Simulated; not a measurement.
# Sb3CuHf2, HSE06: a self-consistent calculation at fixed positions

Program: an electronic-structure code (development build), plane waves with its own PAW datasets. The cell matches entry 1526691 of the Crystallography Open Database, at 0.990 times its volume per atom.

## Input

Lengths are in Å, energies in eV and positions fractional. Keys for the starting density, mixing and convergence are left out.

```yaml
crystal:
  lattice:
    - [3.908418, 0.0, 0.0]
    - [0.0, 3.908418, 0.0]
    - [0.0, 0.0, 8.56581]
  atoms:
    - { symbol: Sb, position: [0.5, 0.5, 0.0], spin: 0.0 }
    - { symbol: Cu, position: [0.0, 0.0, 0.0], spin: 1.0 }
    - { symbol: Hf, position: [0.0, 0.5, 0.734], spin: 0.0 }
    - { symbol: Hf, position: [0.5, 0.0, 0.266], spin: 0.0 }
    - { symbol: Sb, position: [0.0, 0.5, 0.382], spin: 0.0 }
    - { symbol: Sb, position: [0.5, 0.0, 0.618], spin: 0.0 }
kpoints:
  mp_grid: { grid: [3, 3, 1], shift: [0, 0, 0] }
magnetization:
  spin_polarized: true
scf:
  occupations: { method: fermi_dirac }
hamiltonian:
  pseudopotentials: { kind: paw }
  xc: hse06
basis:
  ecutwfc: 420
```

## Result

The hybrid ran on the mesh above. Its free energy and density were then corrected to a 5×5×2 mesh, by adding the change that a PBE run showed between the two meshes.

- Free energy: -57536.3483 eV per cell, -9589.3914 eV per atom (its zero depends on the PAW datasets)
- Valence electrons: 116
- k-points at the start of the run: 3
- Spin: collinear
- Total spin moment of the cell: about 0.6 μB

Electrons near each atom are the smooth valence density's integral over a sphere (radii in Å: Sb 1.40, Cu 1.40, Hf 1.40). The spheres may overlap, only waves up to 11 Å⁻¹ are summed, and the values aren't ionic charges. The spin moments are the program's own, from other spheres that don't overlap.

| Atom | Electrons | Spin moment, μB |
|---|---|---|
| Sb 1 | 13.25 | 0.09 |
| Cu 2 | 18.53 | 0.12 |
| Hf 3 | 23.89 | 0.08 |
| Hf 4 | 23.89 | 0.08 |
| Sb 5 | 13.28 | -0.01 |
| Sb 6 | 13.28 | -0.01 |

Long-wave Fourier components of the smooth valence density, as its integral over the cell times exp(-iG·r), in electrons:

| h k l | d, Å | Re | Im |
|---|---|---|---|
| 0 0 1 | 8.566 | 6.78 | 0.00 |
| 0 0 2 | 4.283 | -11.1 | 0.00 |
| 0 1 0 | 3.908 | 5.33 | 0.00 |
| 1 0 0 | 3.908 | 5.33 | 0.00 |
| 0 1 1 | 3.556 | 5.52 | -24.4 |
| 0 1 -1 | 3.556 | 5.52 | 24.4 |
| 1 0 1 | 3.556 | 5.52 | 24.4 |
| 1 0 -1 | 3.556 | 5.52 | -24.4 |
| 0 1 2 | 2.887 | 5.79 | -10.4 |
| 0 1 -2 | 2.887 | 5.79 | 10.4 |
| 1 0 2 | 2.887 | 5.79 | 10.4 |
| 1 0 -2 | 2.887 | 5.79 | -10.4 |
| 0 0 3 | 2.855 | 43.2 | 0.00 |
| 1 1 0 | 2.764 | -26.8 | 0.00 |

This state isn't known to be the ground state.
